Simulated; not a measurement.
# S4Tl2In2, a composed functional: a self-consistent calculation at fixed positions

Program: an electronic-structure code (development build), plane waves with its own PAW datasets. The cell is strained, with displaced atoms. It was generated, and needn't be a real material.

## Input

Lengths are in Å, energies in eV and positions fractional. Keys for the starting density, mixing and convergence are left out.

```yaml
crystal:
  lattice:
    - [3.724906, -0.037788, -0.00543]
    - [-1.895178, 3.247385, 0.02635]
    - [-0.021094, 0.10603, 14.391152]
  atoms:
    - { symbol: S, position: [0.347313, 0.73454, 0.589568] }
    - { symbol: S, position: [0.676977, 0.318872, 0.0814] }
    - { symbol: S, position: [0.333353, 0.648869, 0.907174] }
    - { symbol: S, position: [0.647667, 0.366785, 0.412843] }
    - { symbol: Tl, position: [0.31339, 0.666846, 0.246274] }
    - { symbol: Tl, position: [0.642126, 0.321686, 0.746229] }
    - { symbol: In, position: [0.953192, 0.966125, 0.001407] }
    - { symbol: In, position: [0.989509, 0.951195, 0.502157] }
kpoints:
  mp_grid: { grid: [3, 3, 1], shift: [0, 0, 0] }
magnetization:
  spin_polarized: false
scf:
  occupations: { method: fermi_dirac }
hamiltonian:
  pseudopotentials: { kind: paw }
  xc:
    exchange: hjs_pbesol
    correlation: pbesol
    exx: { coeff: 0.276, omega: 0.152 }
basis:
  ecutwfc: 420
```

## Result

The hybrid ran on the mesh above. Its free energy and density were then corrected to a 6×6×2 mesh, by adding the change that a PBEsol run showed between the two meshes.

- Free energy: -37353.7126 eV per cell, -4669.2141 eV per atom (its zero depends on the PAW datasets)
- Valence electrons: 76
- k-points at the start of the run: 5
- Spin: not polarised

Electrons near each atom are the smooth valence density's integral over a sphere (radii in Å: S 1.32, Tl 1.40, In 1.40). The spheres may overlap, only waves up to 11 Å⁻¹ are summed, and the values aren't ionic charges.

| Atom | Electrons |
|---|---|
| S 1 | 5.56 |
| S 2 | 5.55 |
| S 3 | 5.45 |
| S 4 | 5.51 |
| Tl 5 | 11.16 |
| Tl 6 | 11.18 |
| In 7 | 11.73 |
| In 8 | 11.82 |

Long-wave Fourier components of the smooth valence density, as the integral over the cell of the density times exp(-iG·r), in electrons:

| h k l | d, Å | Re | Im |
|---|---|---|---|
| 0 0 1 | 14.390 | 0.04 | 0.51 |
| 0 0 2 | 7.195 | 9.83 | -1.26 |
| 0 0 3 | 4.797 | 0.22 | 0.06 |
| 0 0 4 | 3.598 | 25.3 | 0.35 |
| 1 -1 0 | 3.255 | 1.94 | -2.67 |
| 0 1 0 | 3.228 | 3.01 | 4.29 |
| 1 0 0 | 3.198 | 1.63 | 1.81 |
| 1 -1 -1 | 3.181 | -7.40 | 3.22 |
| 1 -1 1 | 3.168 | 7.31 | 4.57 |
| 0 1 1 | 3.159 | 7.16 | -0.33 |
| 0 1 -1 | 3.140 | -7.98 | -2.37 |
| 1 0 1 | 3.125 | -6.87 | -0.19 |
| 1 0 -1 | 3.119 | 7.46 | 3.49 |
| 1 -1 -2 | 2.976 | 19.7 | -2.87 |

This state isn't known to be the ground state.
